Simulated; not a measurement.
# Tl2Ga2Se4, a composed functional: a self-consistent calculation at fixed positions

Program: an electronic-structure code (development build), plane waves with its own PAW datasets. The cell is a known structure type with other elements put in, then strained and with its atoms displaced. It was generated, and needn't be a real material.

## Input

Lengths are in Å, energies in eV and positions fractional. Keys for the starting density, mixing and convergence are left out.

```yaml
crystal:
  lattice:
    - [-0.004511, 6.246166, -0.022551]
    - [6.280938, -0.004511, -0.063425]
    - [3.195979, 3.141366, -5.614303]
  atoms:
    - { symbol: Tl, position: [0.019459, 0.006373, 0.998273] }
    - { symbol: Tl, position: [0.727059, 0.219118, 0.521824] }
    - { symbol: Ga, position: [0.504996, 0.530509, 0.988512] }
    - { symbol: Ga, position: [0.227506, 0.744738, 0.50198] }
    - { symbol: Se, position: [0.36648, 0.396953, 0.738764] }
    - { symbol: Se, position: [0.618137, 0.118043, 0.254699] }
    - { symbol: Se, position: [0.876372, 0.856447, 0.755314] }
    - { symbol: Se, position: [0.124963, 0.621489, 0.260809] }
kpoints:
  mp_grid: { grid: [4, 4, 3], shift: [0.5, 0.5, 0.5] }
magnetization:
  spin_polarized: false
scf:
  occupations: { method: fermi_dirac }
  lower_state_search: "off"
hamiltonian:
  pseudopotentials: { kind: paw }
  xc: { exchange: r2scan, correlation: pbesol }
basis:
  ecutwfc: 500
```

## Result

- Free energy: -52473.5154 eV per cell, -6559.1894 eV per atom (its zero depends on the PAW datasets)
- Energy extrapolated to zero smearing: -52473.4577 eV per cell
- Valence electrons: 116
- k-points at the start of the run: 24
- Spin: not polarised

Electrons near each atom are the smooth valence density's integral over a sphere (radii in Å: Tl 1.40, Ga 1.40, Se 1.40). The spheres may overlap, only waves up to 11 Å⁻¹ are summed, and the values aren't ionic charges.

| Atom | Electrons |
|---|---|
| Tl 1 | 11.42 |
| Tl 2 | 11.44 |
| Ga 3 | 11.84 |
| Ga 4 | 11.91 |
| Se 5 | 15.15 |
| Se 6 | 15.08 |
| Se 7 | 15.20 |
| Se 8 | 15.14 |

Long-wave Fourier components of the smooth valence density, as its integral over the cell times exp(-iG·r), in electrons:

| h k l | d, Å | Re | Im |
|---|---|---|---|
| 0 0 1 | 5.570 | -1.83 | 2.50 |
| 0 1 1 | 5.519 | -2.05 | -1.97 |
| 1 0 1 | 5.465 | -1.49 | 1.72 |
| 1 0 0 | 5.431 | -0.69 | -2.80 |
| 0 1 0 | 5.423 | -1.38 | 5.53 |
| 1 -1 0 | 4.432 | -0.44 | 1.40 |
| 1 1 1 | 4.425 | 0.12 | -7.21 |
| 1 1 2 | 3.498 | 35.4 | -47.6 |
| 1 -1 -1 | 3.484 | 36.4 | -45.6 |
| 1 -1 1 | 3.453 | 34.9 | 48.0 |
| 1 1 0 | 3.432 | 32.5 | 48.1 |
| 0 1 2 | 3.226 | -3.04 | 1.06 |
| 1 0 2 | 3.202 | -1.10 | -0.75 |
| 1 0 -1 | 3.182 | -0.92 | 2.32 |

This state isn't known to be the ground state.
